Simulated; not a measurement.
# Se2Cu3Cl2O6, a composed functional: a self-consistent calculation at fixed positions

Program: an electronic-structure code (development build), plane waves with its own PAW datasets. The cell is a slab in vacuum. It was generated, and needn't be a real material.

## Input

Lengths are in Å, energies in eV and positions fractional. Keys for the starting density, mixing and convergence are left out.

```yaml
crystal:
  lattice:
    - [5.533219, 0.0, 0.0]
    - [2.050383, 5.309896, 0.0]
    - [0.0, 0.0, 23.71847762]
  atoms:
    - { symbol: Se, position: [0.986183, 0.983612, 0.5055912] }
    - { symbol: Se, position: [0.176302, 0.175584, 0.35837039] }
    - { symbol: Cu, position: [0.202949, 0.2157, 0.5878727] }
    - { symbol: Cu, position: [0.57627, 0.573102, 0.52905395] }
    - { symbol: Cu, position: [0.8242, 0.828992, 0.64162961] }
    - { symbol: Cl, position: [0.406492, 0.409067, 0.47651201] }
    - { symbol: Cl, position: [0.759983, 0.747872, 0.38984987] }
    - { symbol: O, position: [0.884635, 0.300514, 0.53968335] }
    - { symbol: O, position: [0.146594, 0.527742, 0.63535199] }
    - { symbol: O, position: [0.535893, 0.120536, 0.63510034] }
    - { symbol: O, position: [0.259468, 0.905231, 0.5380877] }
    - { symbol: O, position: [0.571625, 0.601756, 0.62911203] }
    - { symbol: O, position: [0.829704, 0.812398, 0.54994329] }
kpoints:
  mp_grid: { grid: [4, 4, 1], shift: [0.5, 0.5, 0.0] }
magnetization:
  spin_polarized: false
scf:
  occupations: { method: methfessel_paxton, width: 0.2014 }
  lower_state_search: "off"
hamiltonian:
  pseudopotentials: { kind: paw }
  xc: { exchange: { pbe: 0.28, slater: 0.72 }, correlation: lda }
efield:
  axis: 3
  dipole_correction: true
  amplitude: -0.235
basis:
  ecutwfc: 420
```

## Result

- Free energy: -36051.7356 eV per cell, -2773.2104 eV per atom (its zero depends on the PAW datasets)
- Energy extrapolated to zero smearing: -36051.7136 eV per cell
- Valence electrons: 139
- k-points at the start of the run: 8
- Spin: not polarised

Electrons near each atom are the smooth valence density's integral over a sphere (radii in Å: Se 1.40, Cu 1.40, Cl 1.28, O 0.95). The spheres may overlap, only waves up to 11 Å⁻¹ are summed, and the values aren't ionic charges.

| Atom | Electrons |
|---|---|
| Se 1 | 16.24 |
| Se 2 | 14.34 |
| Cu 3 | 18.49 |
| Cu 4 | 18.94 |
| Cu 5 | 18.54 |
| Cl 6 | 6.30 |
| Cl 7 | 5.92 |
| O 8 | 5.63 |
| O 9 | 5.33 |
| O 10 | 5.37 |
| O 11 | 5.84 |
| O 12 | 5.19 |
| O 13 | 5.53 |

Long-wave Fourier components of the smooth valence density, as its integral over the cell times exp(-iG·r), in electrons:

| h k l | d, Å | Re | Im |
|---|---|---|---|
| 0 0 1 | 23.718 | -114 | 28.9 |
| 0 0 2 | 11.859 | 55.0 | -45.4 |
| 0 0 3 | 7.906 | 0.18 | 44.6 |
| 0 0 4 | 5.930 | -21.4 | -31.9 |
| 0 1 0 | 5.310 | 10.3 | 0.96 |
| 0 1 1 | 5.182 | -18.3 | -2.03 |
| 0 1 -1 | 5.182 | 5.37 | 0.37 |
| 1 0 0 | 5.162 | 12.0 | 0.40 |
| 1 0 1 | 5.044 | -19.8 | -1.96 |
| 1 0 -1 | 5.044 | 3.02 | 0.94 |
| 0 1 2 | 4.846 | 10.1 | 2.27 |
| 0 1 -2 | 4.846 | -14.0 | -0.25 |
| 0 0 5 | 4.744 | 5.67 | 18.1 |
| 1 0 2 | 4.733 | 11.9 | 2.35 |

This state isn't known to be the ground state.
